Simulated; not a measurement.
# Sr4Cu2O4Cl4, PBE +U: a self-consistent calculation at fixed positions

Program: an electronic-structure code (development build), plane waves with its own PAW datasets. The cell matches entry 2002194 of the Crystallography Open Database, at 0.963 times its volume per atom.

## Input

Lengths are in Å, energies in eV and positions fractional. Keys for the starting density, mixing and convergence are left out.

```yaml
crystal:
  lattice:
    - [0.0, 0.0, 15.4247746]
    - [-3.92582143, 3.92582143, 0.0]
    - [1.96291071, 1.96291071, -7.7123873]
  atoms:
    - { symbol: Sr, position: [0.3922, 0.0, 0.0] }
    - { symbol: Sr, position: [0.8922, 0.5, 0.0] }
    - { symbol: Sr, position: [0.1078, 0.5, 0.0] }
    - { symbol: Sr, position: [0.6078, 0.0, 0.0] }
    - { symbol: Cu, position: [0.0, 0.0, 0.0], spin: 1.0 }
    - { symbol: Cu, position: [0.5, 0.5, 0.0], spin: -1.0 }
    - { symbol: O, position: [0.25, 0.25, 0.5] }
    - { symbol: O, position: [0.75, 0.75, 0.5] }
    - { symbol: O, position: [0.25, 0.75, 0.5] }
    - { symbol: O, position: [0.75, 0.25, 0.5] }
    - { symbol: Cl, position: [0.1832, 0.0, 0.0] }
    - { symbol: Cl, position: [0.6832, 0.5, 0.0] }
    - { symbol: Cl, position: [0.3168, 0.5, 0.0] }
    - { symbol: Cl, position: [0.8168, 0.0, 0.0] }
kpoints:
  mp_grid: { grid: [4, 3, 6], shift: [0.0, 0.5, 0.0] }
magnetization:
  spin_polarized: true
scf:
  occupations: { method: fermi_dirac, width: 0.0185 }
hamiltonian:
  pseudopotentials: { kind: paw }
  xc: pbe
  hubbard:
    projectors: all-electron-ortho-atomic
    sites:
      - { species: Cu, l: d, u_eff: 6.33 }
      - { species: O, l: p, u_eff: 3.58 }
basis:
  ecutwfc: 420
```

## Result

- Free energy: -34027.6820 eV per cell, -2430.5487 eV per atom (its zero depends on the PAW datasets)
- Energy extrapolated to zero smearing: -34027.6820 eV per cell
- Valence electrons: 130
- k-points at the start of the run: 28
- Spin: collinear
- Total spin moment of the cell: about 0.0 μB

Electrons near each atom are the smooth valence density's integral over a sphere (radii in Å: Sr 1.40, Cu 1.40, O 0.95, Cl 1.28). The spheres may overlap, only waves up to 11 Å⁻¹ are summed, and the values aren't ionic charges. The spin moments are the program's own, from other spheres that don't overlap.

| Atom | Electrons | Spin moment, μB |
|---|---|---|
| Sr 1 | 8.11 | 0.00 |
| Sr 2 | 8.11 | 0.00 |
| Sr 3 | 8.11 | 0.00 |
| Sr 4 | 8.11 | 0.00 |
| Cu 5 | 19.01 | 0.61 |
| Cu 6 | 19.01 | -0.61 |
| O 7 | 5.74 | 0.00 |
| O 8 | 5.74 | 0.00 |
| O 9 | 5.74 | 0.00 |
| O 10 | 5.74 | 0.00 |
| Cl 11 | 6.27 | 0.00 |
| Cl 12 | 6.27 | 0.00 |
| Cl 13 | 6.27 | 0.00 |
| Cl 14 | 6.27 | 0.00 |

Long-wave Fourier components of the smooth valence density, as its integral over the cell times exp(-iG·r), in electrons:

| h k l | d, Å | Re | Im |
|---|---|---|---|
| 2 0 -1 | 7.712 | 50.0 | 0.00 |
| 4 0 -2 | 3.856 | 28.8 | 0.00 |
| 1 1 0 | 3.804 | 20.6 | 0.00 |
| 1 1 -1 | 3.804 | 20.6 | 0.00 |
| 1 -1 0 | 3.804 | 20.6 | 0.00 |
| 1 -1 -1 | 3.804 | 20.6 | 0.00 |
| 3 1 -2 | 3.120 | 23.7 | 0.00 |
| 3 1 -1 | 3.120 | 23.7 | 0.00 |
| 3 -1 -2 | 3.120 | 23.7 | 0.00 |
| 3 -1 -1 | 3.120 | 23.7 | 0.00 |
| 0 2 0 | 2.776 | 40.0 | 0.00 |
| 0 0 1 | 2.776 | 40.0 | 0.00 |
| 2 2 -1 | 2.612 | 6.28 | 0.00 |
| 2 -2 -1 | 2.612 | 6.28 | 0.00 |

This state isn't known to be the ground state.
